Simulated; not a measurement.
# O8W2Co2, r2SCAN: a self-consistent calculation at fixed positions

Program: an electronic-structure code (development build), plane waves with its own PAW datasets. The cell matches entry 8103677 of the Crystallography Open Database, at 0.976 times its volume per atom.

## Input

Lengths are in Å, energies in eV and positions fractional. Keys for the starting density, mixing and convergence are left out.

```yaml
crystal:
  lattice:
    - [4.631291, 0.0, 0.0]
    - [0.0, 5.6404, 0.0]
    - [0.0, 0.0, 4.910668]
  atoms:
    - { symbol: O, position: [0.254, 0.3757, 0.3939] }
    - { symbol: O, position: [0.746, 0.3757, 0.1061] }
    - { symbol: O, position: [0.746, 0.6243, 0.6061] }
    - { symbol: O, position: [0.254, 0.6243, 0.8939] }
    - { symbol: W, position: [0.0, 0.1773, 0.25] }
    - { symbol: W, position: [0.0, 0.8227, 0.75] }
    - { symbol: O, position: [0.2176, 0.108, 0.9321] }
    - { symbol: O, position: [0.7824, 0.108, 0.5679] }
    - { symbol: O, position: [0.7824, 0.892, 0.0679] }
    - { symbol: O, position: [0.2176, 0.892, 0.4321] }
    - { symbol: Co, position: [0.5, 0.6712, 0.25] }
    - { symbol: Co, position: [0.5, 0.3288, 0.75] }
kpoints:
  mp_grid: { grid: [4, 3, 4], shift: [0.5, 0.0, 0.0] }
magnetization:
  spin_polarized: false
scf:
  occupations: { method: gaussian, width: 0.1666 }
  lower_state_search: "off"
hamiltonian:
  pseudopotentials: { kind: paw }
  xc: r2scan
basis:
  ecutwfc: 500
```

## Result

- Free energy: -35606.3179 eV per cell, -2967.1932 eV per atom (its zero depends on the PAW datasets)
- Energy extrapolated to zero smearing: -35606.2675 eV per cell
- Valence electrons: 110
- k-points at the start of the run: 16
- Spin: not polarised

Electrons near each atom are the smooth valence density's integral over a sphere (radii in Å: O 0.95, W 1.40, Co 1.39). The spheres may overlap, only waves up to 11 Å⁻¹ are summed, and the values aren't ionic charges.

| Atom | Electrons |
|---|---|
| O 1 | 5.82 |
| O 2 | 5.82 |
| O 3 | 5.82 |
| O 4 | 5.82 |
| W 5 | 13.82 |
| W 6 | 13.82 |
| O 7 | 5.84 |
| O 8 | 5.84 |
| O 9 | 5.84 |
| O 10 | 5.84 |
| Co 11 | 16.54 |
| Co 12 | 16.54 |

Long-wave Fourier components of the smooth valence density, as its integral over the cell times exp(-iG·r), in electrons:

| h k l | d, Å | Re | Im |
|---|---|---|---|
| 0 1 0 | 5.640 | -3.12 | 0.00 |
| 1 0 0 | 4.631 | -5.25 | 0.00 |
| 0 1 1 | 3.704 | 4.94 | 0.00 |
| 0 1 -1 | 3.704 | -4.94 | 0.00 |
| 1 1 0 | 3.579 | 23.5 | 0.00 |
| 1 -1 0 | 3.579 | 23.5 | 0.00 |
| 1 1 1 | 2.893 | -32.8 | 0.00 |
| 1 1 -1 | 2.893 | 32.5 | 0.00 |
| 1 -1 1 | 2.893 | 32.8 | 0.00 |
| 1 -1 -1 | 2.893 | -32.5 | 0.00 |
| 0 2 0 | 2.820 | -17.7 | 0.00 |
| 0 0 2 | 2.455 | -19.7 | 0.00 |
| 0 2 1 | 2.446 | -11.7 | 0.00 |
| 0 2 -1 | 2.446 | 11.7 | 0.00 |

This state isn't known to be the ground state.
